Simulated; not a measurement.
# Fe4Br8, r2SCAN: a self-consistent calculation at fixed positions

Program: an electronic-structure code (development build), plane waves with its own PAW datasets. The cell is a slab in vacuum. It was generated, and needn't be a real material.

## Input

Lengths are in Å, energies in eV and positions fractional. Keys for the starting density, mixing and convergence are left out.

```yaml
crystal:
  lattice:
    - [3.68487, 0.0, 0.0]
    - [0.036734, -5.98234, 0.0]
    - [0.0, 0.0, 28.21809004]
  atoms:
    - { symbol: Fe, position: [0.27756, 0.022027, 0.34396308] }
    - { symbol: Fe, position: [0.772804, 0.978505, 0.4522294] }
    - { symbol: Fe, position: [0.220011, 0.985098, 0.56733613] }
    - { symbol: Fe, position: [0.69832, 0.959146, 0.67061284] }
    - { symbol: Br, position: [0.77399, 0.278776, 0.30122521] }
    - { symbol: Br, position: [0.156356, 0.21922, 0.41292241] }
    - { symbol: Br, position: [0.690982, 0.198445, 0.52240495] }
    - { symbol: Br, position: [0.193135, 0.22301, 0.61915385] }
    - { symbol: Br, position: [0.783494, 0.696366, 0.38116046] }
    - { symbol: Br, position: [0.273116, 0.684514, 0.48906294] }
    - { symbol: Br, position: [0.699851, 0.689159, 0.60542774] }
    - { symbol: Br, position: [0.137434, 0.720517, 0.69877479] }
kpoints:
  mp_grid: { grid: [5, 3, 1], shift: [0.0, 0.0, 0.0] }
magnetization:
  spin_polarized: false
scf:
  occupations: { method: fermi_dirac }
  lower_state_search: "off"
hamiltonian:
  pseudopotentials: { kind: paw }
  xc: r2scan
efield:
  axis: 3
  dipole_correction: true
  amplitude: -0.159
basis:
  ecutwfc: 500
```

## Result

- Free energy: -40283.8441 eV per cell, -3356.9870 eV per atom (its zero depends on the PAW datasets)
- Energy extrapolated to zero smearing: -40283.8272 eV per cell
- Valence electrons: 120
- k-points at the start of the run: 8
- Spin: not polarised

Electrons near each atom are the smooth valence density's integral over a sphere (radii in Å: Fe 1.40, Br 1.40). The spheres may overlap, only waves up to 11 Å⁻¹ are summed, and the values aren't ionic charges.

| Atom | Electrons |
|---|---|
| Fe 1 | 15.10 |
| Fe 2 | 15.38 |
| Fe 3 | 15.69 |
| Fe 4 | 15.30 |
| Br 5 | 6.01 |
| Br 6 | 6.23 |
| Br 7 | 6.16 |
| Br 8 | 6.41 |
| Br 9 | 6.04 |
| Br 10 | 6.05 |
| Br 11 | 6.11 |
| Br 12 | 6.17 |

Long-wave Fourier components of the smooth valence density, as the integral over the cell of the density times exp(-iG·r), in electrons:

| h k l | d, Å | Re | Im |
|---|---|---|---|
| 0 0 1 | 28.218 | -85.9 | 3.77 |
| 0 0 2 | 14.109 | 17.0 | -3.06 |
| 0 0 3 | 9.406 | 25.6 | -0.81 |
| 0 0 4 | 7.054 | -19.5 | 2.73 |
| 0 1 0 | 5.982 | 52.4 | 4.42 |
| 0 1 1 | 5.852 | -51.7 | -0.45 |
| 0 1 -1 | 5.852 | -25.7 | -5.46 |
| 0 0 5 | 5.644 | -5.59 | -0.86 |
| 0 1 2 | 5.508 | 17.5 | -1.71 |
| 0 1 -2 | 5.508 | 1.01 | 1.90 |
| 0 1 3 | 5.048 | 19.3 | 0.38 |
| 0 1 -3 | 5.048 | 4.58 | 2.16 |
| 0 0 6 | 4.703 | 12.6 | -0.53 |
| 0 1 4 | 4.563 | -24.1 | 1.42 |

This state isn't known to be the ground state. Spin polarisation was switched off, and a magnetic state may lie much lower.
